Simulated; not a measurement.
# Li2Zn2P2, r2SCAN: a self-consistent calculation at fixed positions

Program: an electronic-structure code (development build), plane waves with its own PAW datasets. The cell is strained, with displaced atoms. It was generated, and needn't be a real material.

## Input

Lengths are in Å, energies in eV and positions fractional. Keys for the starting density, mixing and convergence are left out.

```yaml
crystal:
  lattice:
    - [-2.967684, 5.765267, 3.106038]
    - [2.959661, 0.043509, 3.010996]
    - [2.936498, 2.833705, 0.066672]
  atoms:
    - { symbol: Li, position: [0.380447, 0.16457, 0.728873] }
    - { symbol: Li, position: [0.891873, 0.678039, 0.728271] }
    - { symbol: Zn, position: [0.168939, 0.376178, 0.275775] }
    - { symbol: Zn, position: [0.664178, 0.95661, 0.201687] }
    - { symbol: P, position: [0.978661, 0.031936, 0.985152] }
    - { symbol: P, position: [0.497328, 0.489781, 0.963239] }
kpoints:
  mp_grid: { grid: [3, 5, 5], shift: [0.5, 0.5, 0.0] }
magnetization:
  spin_polarized: false
scf:
  occupations: { method: fermi_dirac }
  lower_state_search: "off"
hamiltonian:
  pseudopotentials: { kind: paw }
  xc: r2scan
basis:
  ecutwfc: 500
```

## Result

- Free energy: -8582.8270 eV per cell, -1430.4712 eV per atom (its zero depends on the PAW datasets)
- Energy extrapolated to zero smearing: -8582.8269 eV per cell
- Valence electrons: 40
- k-points at the start of the run: 38
- Spin: not polarised

Electrons near each atom are the smooth valence density's integral over a sphere (radii in Å: Li 1.40, Zn 1.40, P 1.39). The spheres may overlap, only waves up to 11 Å⁻¹ are summed, and the values aren't ionic charges.

| Atom | Electrons |
|---|---|
| Li 1 | 2.92 |
| Li 2 | 2.93 |
| Zn 3 | 11.26 |
| Zn 4 | 11.43 |
| P 5 | 4.69 |
| P 6 | 4.66 |

Long-wave Fourier components of the smooth valence density, as the integral over the cell of the density times exp(-iG·r), in electrons:

| h k l | d, Å | Re | Im |
|---|---|---|---|
| 1 0 0 | 6.864 | -0.19 | 0.20 |
| 0 1 0 | 3.564 | 2.37 | -4.58 |
| 0 1 1 | 3.561 | -0.28 | -1.08 |
| 2 0 0 | 3.432 | -3.66 | -10.9 |
| 1 1 1 | 3.424 | 11.5 | 13.1 |
| 1 0 1 | 3.413 | -2.35 | 3.73 |
| 1 -1 0 | 3.357 | 5.33 | 14.0 |
| 0 0 1 | 3.322 | 5.12 | -12.6 |
| 1 1 0 | 3.000 | -13.9 | 9.55 |
| 1 -1 -1 | 2.950 | -16.9 | 0.82 |
| 2 0 1 | 2.846 | -14.7 | 7.95 |
| 2 1 1 | 2.730 | -0.24 | -0.58 |
| 1 0 -1 | 2.693 | -1.59 | 3.36 |
| 2 -1 0 | 2.661 | 1.97 | -3.27 |

This state isn't known to be the ground state.
